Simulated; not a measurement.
# I6Ag6, PBE: a self-consistent calculation at fixed positions

Program: an electronic-structure code (development build), plane waves with its own PAW datasets. The cell is a slab in vacuum. It was generated, and needn't be a real material.

## Input

Lengths are in Å, energies in eV and positions fractional. Keys for the starting density, mixing and convergence are left out.

```yaml
crystal:
  lattice:
    - [5.907115, 0.0, 0.0]
    - [0.004131, 4.465552, 0.0]
    - [0.0, 0.0, 24.296591]
  atoms:
    - { symbol: I, position: [0.287099, 0.573288, 0.044511] }
    - { symbol: I, position: [0.282228, 0.559453, 0.24156] }
    - { symbol: I, position: [0.328721, 0.50616, 0.421311] }
    - { symbol: I, position: [0.699813, 0.950252, 0.139095] }
    - { symbol: I, position: [0.688061, 0.994739, 0.31594] }
    - { symbol: I, position: [0.760621, 0.926971, 0.509694] }
    - { symbol: Ag, position: [0.974038, 0.006506, 0.04338] }
    - { symbol: Ag, position: [0.009275, 0.988976, 0.226408] }
    - { symbol: Ag, position: [0.032147, 0.980474, 0.399833] }
    - { symbol: Ag, position: [0.024137, 0.48305, 0.136903] }
    - { symbol: Ag, position: [0.964907, 0.507095, 0.32368] }
    - { symbol: Ag, position: [0.0105, 0.499761, 0.510419] }
kpoints:
  mp_grid: { grid: [3, 4, 1], shift: [0.5, 0.5, 0.0] }
magnetization:
  spin_polarized: false
scf:
  occupations: { method: fermi_dirac }
  lower_state_search: "off"
hamiltonian:
  pseudopotentials: { kind: paw }
  xc: pbe
basis:
  ecutwfc: 420
```

## Result

- Free energy: -90621.6650 eV per cell, -7551.8054 eV per atom (its zero depends on the PAW datasets)
- Energy extrapolated to zero smearing: -90621.6649 eV per cell
- Valence electrons: 216
- k-points at the start of the run: 6
- Spin: not polarised

Electrons near each atom are the smooth valence density's integral over a sphere (radii in Å: I 1.40, Ag 1.40). The spheres may overlap, only waves up to 11 Å⁻¹ are summed, and the values aren't ionic charges.

| Atom | Electrons |
|---|---|
| I 1 | 15.10 |
| I 2 | 15.16 |
| I 3 | 15.07 |
| I 4 | 15.09 |
| I 5 | 15.12 |
| I 6 | 15.19 |
| Ag 7 | 17.93 |
| Ag 8 | 18.10 |
| Ag 9 | 17.96 |
| Ag 10 | 17.98 |
| Ag 11 | 18.06 |
| Ag 12 | 18.10 |

Long-wave Fourier components of the smooth valence density, as its integral over the cell times exp(-iG·r), in electrons:

| h k l | d, Å | Re | Im |
|---|---|---|---|
| 0 0 1 | 24.297 | -19.8 | -121 |
| 0 0 2 | 12.148 | 17.2 | -6.11 |
| 0 0 3 | 8.099 | -12.6 | -28.3 |
| 0 0 4 | 6.074 | 17.8 | -21.1 |
| 1 0 0 | 5.907 | 77.7 | -1.03 |
| 1 0 1 | 5.740 | -10.0 | -52.4 |
| 1 0 -1 | 5.740 | -4.06 | 30.0 |
| 1 0 2 | 5.312 | 14.7 | -9.22 |
| 1 0 -2 | 5.312 | 3.23 | 3.94 |
| 0 0 5 | 4.859 | -16.2 | -8.32 |
| 1 0 3 | 4.772 | -18.8 | -18.5 |
| 1 0 -3 | 4.772 | 2.68 | -2.93 |
| 0 1 0 | 4.466 | 0.21 | 22.9 |
| 0 1 1 | 4.392 | 18.6 | -4.52 |

This state isn't known to be the ground state.
